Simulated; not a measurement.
# GaFe3O, HSE06: a self-consistent calculation at fixed positions

Program: an electronic-structure code (development build), plane waves with its own PAW datasets. The cell is a known structure type with other elements put in, then strained and with its atoms displaced. It was generated, and needn't be a real material.

## Input

Lengths are in Å, energies in eV and positions fractional. Keys for the starting density, mixing and convergence are left out.

```yaml
crystal:
  lattice:
    - [3.728554, 0.012266, -0.018196]
    - [0.012266, 3.886216, -0.018754]
    - [-0.018196, -0.018754, 3.682272]
  atoms:
    - { symbol: Ga, position: [0.955668, 0.018817, 0.985346], spin: 0.0 }
    - { symbol: Fe, position: [0.010327, 0.511853, 0.525179], spin: 4.0 }
    - { symbol: Fe, position: [0.545053, 0.024699, 0.495897], spin: 4.0 }
    - { symbol: Fe, position: [0.541822, 0.520562, 0.02003], spin: 4.0 }
    - { symbol: O, position: [0.566463, 0.506633, 0.477402], spin: 0.0 }
kpoints:
  mp_grid: { grid: [5, 5, 5], shift: [0, 0, 0] }
magnetization:
  spin_polarized: true
scf:
  occupations: { method: fermi_dirac, width: 0.0346 }
hamiltonian:
  pseudopotentials: { kind: paw }
  xc: hse06
basis:
  ecutwfc: 420
```

## Result

- Free energy: -17783.9809 eV per cell, -3556.7962 eV per atom (its zero depends on the PAW datasets)
- Energy extrapolated to zero smearing: -17783.9787 eV per cell
- Valence electrons: 67
- k-points at the start of the run: 63
- Spin: collinear
- Total spin moment of the cell: about 7.3 μB

Electrons near each atom are the smooth valence density's integral over a sphere (radii in Å: Ga 1.40, Fe 1.40, O 0.95). The spheres may overlap, only waves up to 11 Å⁻¹ are summed, and the values aren't ionic charges. The spin moments are the program's own, from other spheres that don't overlap.

| Atom | Electrons | Spin moment, μB |
|---|---|---|
| Ga 1 | 12.49 | -0.12 |
| Fe 2 | 16.79 | 2.29 |
| Fe 3 | 16.26 | 2.46 |
| Fe 4 | 16.81 | 2.23 |
| O 5 | 6.15 | 0.10 |

Long-wave Fourier components of the smooth valence density, as its integral over the cell times exp(-iG·r), in electrons:

| h k l | d, Å | Re | Im |
|---|---|---|---|
| 0 1 0 | 3.886 | -7.53 | -0.40 |
| 1 0 0 | 3.728 | -6.42 | 10.8 |
| 0 0 1 | 3.682 | -7.24 | 0.33 |
| 1 1 0 | 2.699 | 1.56 | 1.53 |
| 0 1 -1 | 2.686 | 1.64 | 0.34 |
| 1 -1 0 | 2.682 | 0.84 | 1.62 |
| 0 1 1 | 2.660 | 1.90 | 1.83 |
| 1 0 -1 | 2.633 | 0.65 | -3.38 |
| 1 0 1 | 2.607 | 1.71 | 5.61 |
| 1 1 -1 | 2.191 | 30.8 | -3.90 |
| 1 -1 -1 | 2.168 | 31.1 | 3.95 |
| 1 -1 1 | 2.167 | 30.0 | -0.38 |
| 1 1 1 | 2.163 | 28.7 | -7.90 |
| 0 2 0 | 1.943 | 33.4 | -7.68 |

This state isn't known to be the ground state. A hybrid can settle in a wrong state on a partly filled d or f shell, so these values are doubtful.
